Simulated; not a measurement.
# TlSn3, PBE: a self-consistent calculation at fixed positions

Program: an electronic-structure code (development build), plane waves with its own PAW datasets. The cell is a known structure type with other elements put in, at an estimated volume. It was generated, and needn't be a real material.

## Input

Lengths are in Å, energies in eV and positions fractional. Keys for the starting density, mixing and convergence are left out.

```yaml
crystal:
  lattice:
    - [4.722227, 0.0, 0.0]
    - [0.0, 4.722227, 0.0]
    - [0.0, 0.0, 4.722227]
  atoms:
    - { symbol: Tl, position: [0.0, 0.0, 0.0] }
    - { symbol: Sn, position: [0.0, 0.5, 0.5] }
    - { symbol: Sn, position: [0.5, 0.0, 0.5] }
    - { symbol: Sn, position: [0.5, 0.5, 0.0] }
kpoints:
  mp_grid: { grid: [4, 4, 4], shift: [0.5, 0.5, 0.5] }
magnetization:
  spin_polarized: false
scf:
  occupations: { method: fermi_dirac, width: 0.0678 }
  lower_state_search: "off"
hamiltonian:
  pseudopotentials: { kind: paw }
  xc: pbe
basis:
  ecutwfc: 420
```

## Result

- Free energy: -29516.4108 eV per cell, -7379.1027 eV per atom (its zero depends on the PAW datasets)
- Energy extrapolated to zero smearing: -29516.4015 eV per cell
- Valence electrons: 55
- k-points at the start of the run: 4
- Spin: not polarised

Electrons near each atom are the smooth valence density's integral over a sphere (radii in Å: Tl 1.40, Sn 1.40). The spheres may overlap, only waves up to 11 Å⁻¹ are summed, and the values aren't ionic charges.

| Atom | Electrons |
|---|---|
| Tl 1 | 11.31 |
| Sn 2 | 12.14 |
| Sn 3 | 12.14 |
| Sn 4 | 12.14 |

Long-wave Fourier components of the smooth valence density, as its integral over the cell times exp(-iG·r), in electrons:

| h k l | d, Å | Re | Im |
|---|---|---|---|
| 0 0 1 | 4.722 | -1.08 | 0.00 |
| 0 1 0 | 4.722 | -1.08 | 0.00 |
| 1 0 0 | 4.722 | -1.08 | 0.00 |
| 0 1 1 | 3.339 | -1.16 | 0.00 |
| 0 1 -1 | 3.339 | -1.16 | 0.00 |
| 1 0 1 | 3.339 | -1.16 | 0.00 |
| 1 0 -1 | 3.339 | -1.16 | 0.00 |
| 1 1 0 | 3.339 | -1.16 | 0.00 |
| 1 -1 0 | 3.339 | -1.16 | 0.00 |
| 1 1 1 | 2.726 | 28.5 | 0.00 |
| 1 1 -1 | 2.726 | 28.5 | 0.00 |
| 1 -1 1 | 2.726 | 28.5 | 0.00 |
| 1 -1 -1 | 2.726 | 28.5 | 0.00 |
| 0 0 2 | 2.361 | 24.2 | 0.00 |

This state isn't known to be the ground state.
